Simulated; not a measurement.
# Be4O4, a composed functional: a self-consistent calculation at fixed positions

Program: an electronic-structure code (development build), plane waves with its own PAW datasets. The cell is strained, with displaced atoms. It was generated, and needn't be a real material.

## Input

Lengths are in Å, energies in eV and positions fractional. Keys for the starting density, mixing and convergence are left out.

```yaml
crystal:
  lattice:
    - [4.023654, 2.282324, 0.041879]
    - [-1.329973, 2.262847, 0.014993]
    - [0.021819, 0.040695, 4.346001]
  atoms:
    - { symbol: Be, position: [0.171461, 0.484997, 0.989146] }
    - { symbol: Be, position: [0.663138, 0.007406, 0.001174] }
    - { symbol: Be, position: [0.338242, 0.036081, 0.496515] }
    - { symbol: Be, position: [0.822837, 0.485583, 0.509177] }
    - { symbol: O, position: [0.1743, 0.497096, 0.37642] }
    - { symbol: O, position: [0.68766, 0.983591, 0.374181] }
    - { symbol: O, position: [0.344902, 0.968525, 0.878256] }
    - { symbol: O, position: [0.827609, 0.503737, 0.888682] }
kpoints:
  mp_grid: { grid: [3, 5, 3], shift: [0, 0, 0] }
magnetization:
  spin_polarized: false
scf:
  occupations: { method: gaussian, width: 0.1492 }
hamiltonian:
  pseudopotentials: { kind: paw }
  xc: { preset: r2scan0, exx: 0.14 }
basis:
  ecutwfc: 500
```

## Result

The hybrid ran on the mesh above. Its free energy and density were then corrected to a 4×7×4 mesh, by adding the change that an r2SCAN run showed between the two meshes.

- Free energy: -2659.9241 eV per cell, -332.4905 eV per atom (its zero depends on the PAW datasets)
- Valence electrons: 32
- k-points at the start of the run: 23
- Spin: not polarised

Electrons near each atom are the smooth valence density's integral over a sphere (radii in Å: Be 1.31, O 0.95). The spheres may overlap, only waves up to 11 Å⁻¹ are summed, and the values aren't ionic charges.

| Atom | Electrons |
|---|---|
| Be 1 | 4.60 |
| Be 2 | 5.20 |
| Be 3 | 4.59 |
| Be 4 | 4.80 |
| O 5 | 5.99 |
| O 6 | 6.03 |
| O 7 | 6.03 |
| O 8 | 6.02 |

Long-wave Fourier components of the smooth valence density, as the integral over the cell of the density times exp(-iG·r), in electrons:

| h k l | d, Å | Re | Im |
|---|---|---|---|
| 1 0 0 | 4.625 | -0.22 | 0.53 |
| 0 0 1 | 4.345 | 0.36 | -0.33 |
| 1 0 1 | 3.196 | -0.32 | -0.34 |
| 1 0 -1 | 3.138 | -0.65 | 0.88 |
| 0 1 0 | 2.624 | -0.09 | 1.11 |
| 2 0 0 | 2.312 | -8.82 | 0.89 |
| 1 -1 0 | 2.298 | -7.41 | 0.98 |
| 1 1 0 | 2.267 | -7.11 | -0.12 |
| 0 1 1 | 2.258 | -0.49 | 0.48 |
| 0 1 -1 | 2.235 | 0.19 | 0.34 |
| 0 0 2 | 2.173 | 1.47 | 13.9 |
| 2 0 1 | 2.057 | -6.58 | 8.25 |
| 1 -1 -1 | 2.032 | -8.70 | -6.70 |
| 1 -1 1 | 2.030 | 6.43 | -8.47 |

This state isn't known to be the ground state.
